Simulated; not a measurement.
# BaSc2Li2Si2, a composed functional: a self-consistent calculation at fixed positions

Program: an electronic-structure code (development build), plane waves with its own PAW datasets. The cell is a known structure type with other elements put in, at an estimated volume. It was generated, and needn't be a real material.

## Input

Lengths are in Å, energies in eV and positions fractional. Keys for the starting density, mixing and convergence are left out.

```yaml
crystal:
  lattice:
    - [2.307498, 3.996699, 0.0]
    - [-2.307498, 3.996699, 0.0]
    - [-2.307498, 1.33223, 8.754177]
  atoms:
    - { symbol: Ba, position: [0.0, 0.0, 0.0] }
    - { symbol: Sc, position: [0.86439, 0.27122, 0.59317] }
    - { symbol: Sc, position: [0.13561, 0.72878, 0.40683] }
    - { symbol: Li, position: [0.42941, 0.14118, 0.28823] }
    - { symbol: Li, position: [0.57059, 0.85882, 0.71177] }
    - { symbol: Si, position: [0.7579, 0.4842, 0.2737] }
    - { symbol: Si, position: [0.2421, 0.5158, 0.7263] }
kpoints:
  mp_grid: { grid: [5, 5, 2], shift: [0.0, 0.0, 0.0] }
magnetization:
  spin_polarized: false
scf:
  occupations: { method: cold, width: 0.0102 }
  lower_state_search: "off"
hamiltonian:
  pseudopotentials: { kind: paw }
  xc: { exchange: slater, correlation: lda }
basis:
  ecutwfc: 420
```

## Result

- Free energy: -11581.1426 eV per cell, -1654.4489 eV per atom (its zero depends on the PAW datasets)
- Energy extrapolated to zero smearing: -11581.1427 eV per cell
- Valence electrons: 46
- k-points at the start of the run: 18
- Spin: not polarised

Electrons near each atom are the smooth valence density's integral over a sphere (radii in Å: Ba 1.40, Sc 1.40, Li 1.40, Si 1.40). The spheres may overlap, only waves up to 11 Å⁻¹ are summed, and the values aren't ionic charges.

| Atom | Electrons |
|---|---|
| Ba 1 | 7.36 |
| Sc 2 | 9.53 |
| Sc 3 | 9.53 |
| Li 4 | 2.84 |
| Li 5 | 2.84 |
| Si 6 | 3.24 |
| Si 7 | 3.24 |

Long-wave Fourier components of the smooth valence density, as its integral over the cell times exp(-iG·r), in electrons:

| h k l | d, Å | Re | Im |
|---|---|---|---|
| 0 0 1 | 8.754 | -10.7 | 0.00 |
| 0 0 2 | 4.377 | 3.57 | 0.00 |
| 1 1 0 | 3.951 | 11.5 | 0.00 |
| 0 1 1 | 3.951 | 11.5 | 0.00 |
| 1 0 0 | 3.951 | 11.5 | 0.00 |
| 0 1 0 | 3.824 | 1.81 | 0.00 |
| 1 0 -1 | 3.824 | 1.80 | 0.00 |
| 1 1 1 | 3.824 | 1.80 | 0.00 |
| 1 1 -1 | 3.414 | -6.86 | 0.00 |
| 0 1 2 | 3.414 | -6.86 | 0.00 |
| 1 0 1 | 3.414 | -6.86 | 0.00 |
| 1 1 2 | 3.181 | 0.96 | 0.00 |
| 0 1 -1 | 3.181 | 0.96 | 0.00 |
| 1 0 -2 | 3.181 | 0.96 | 0.00 |

This state isn't known to be the ground state.
